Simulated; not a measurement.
# PtMn, PBE: a self-consistent calculation at fixed positions

Program: an electronic-structure code (development build), plane waves with its own PAW datasets. The cell matches entry 1523307 of the Crystallography Open Database, at 1.039 times its volume per atom.

## Input

Lengths are in Å, energies in eV and positions fractional. Keys for the starting density, mixing and convergence are left out.

```yaml
crystal:
  lattice:
    - [2.866359, 0.0, 0.0]
    - [0.0, 2.866359, 0.0]
    - [0.0, 0.0, 3.707022]
  atoms:
    - { symbol: Pt, position: [0.5, 0.5, 0.5] }
    - { symbol: Mn, position: [0.0, 0.0, 0.0] }
kpoints:
  mp_grid: { grid: [6, 6, 5], shift: [0.0, 0.0, 0.5] }
magnetization:
  spin_polarized: false
scf:
  occupations: { method: fermi_dirac }
  lower_state_search: "off"
hamiltonian:
  pseudopotentials: { kind: paw }
  xc: pbe
basis:
  ecutwfc: 420
```

## Result

- Free energy: -16421.4277 eV per cell, -8210.7139 eV per atom (its zero depends on the PAW datasets)
- Energy extrapolated to zero smearing: -16421.3338 eV per cell
- Valence electrons: 33
- k-points at the start of the run: 30
- Spin: not polarised

Electrons near each atom are the smooth valence density's integral over a sphere (radii in Å: Pt 1.40, Mn 1.40). The spheres may overlap, only waves up to 11 Å⁻¹ are summed, and the values aren't ionic charges.

| Atom | Electrons |
|---|---|
| Pt 1 | 16.94 |
| Mn 2 | 14.38 |

Long-wave Fourier components of the smooth valence density, as its integral over the cell times exp(-iG·r), in electrons:

| h k l | d, Å | Re | Im |
|---|---|---|---|
| 0 0 1 | 3.707 | -1.13 | 0.00 |
| 0 1 0 | 2.866 | -0.29 | 0.00 |
| 1 0 0 | 2.866 | -0.29 | 0.00 |
| 0 1 1 | 2.268 | 16.1 | 0.00 |
| 0 1 -1 | 2.268 | 16.1 | 0.00 |
| 1 0 1 | 2.268 | 16.1 | 0.00 |
| 1 0 -1 | 2.268 | 16.1 | 0.00 |
| 1 1 0 | 2.027 | 14.0 | 0.00 |
| 1 -1 0 | 2.027 | 14.0 | 0.00 |
| 0 0 2 | 1.853 | 12.4 | 0.00 |
| 1 1 1 | 1.778 | 1.50 | 0.00 |
| 1 1 -1 | 1.778 | 1.50 | 0.00 |
| 1 -1 1 | 1.778 | 1.50 | 0.00 |
| 1 -1 -1 | 1.778 | 1.50 | 0.00 |

This state isn't known to be the ground state.
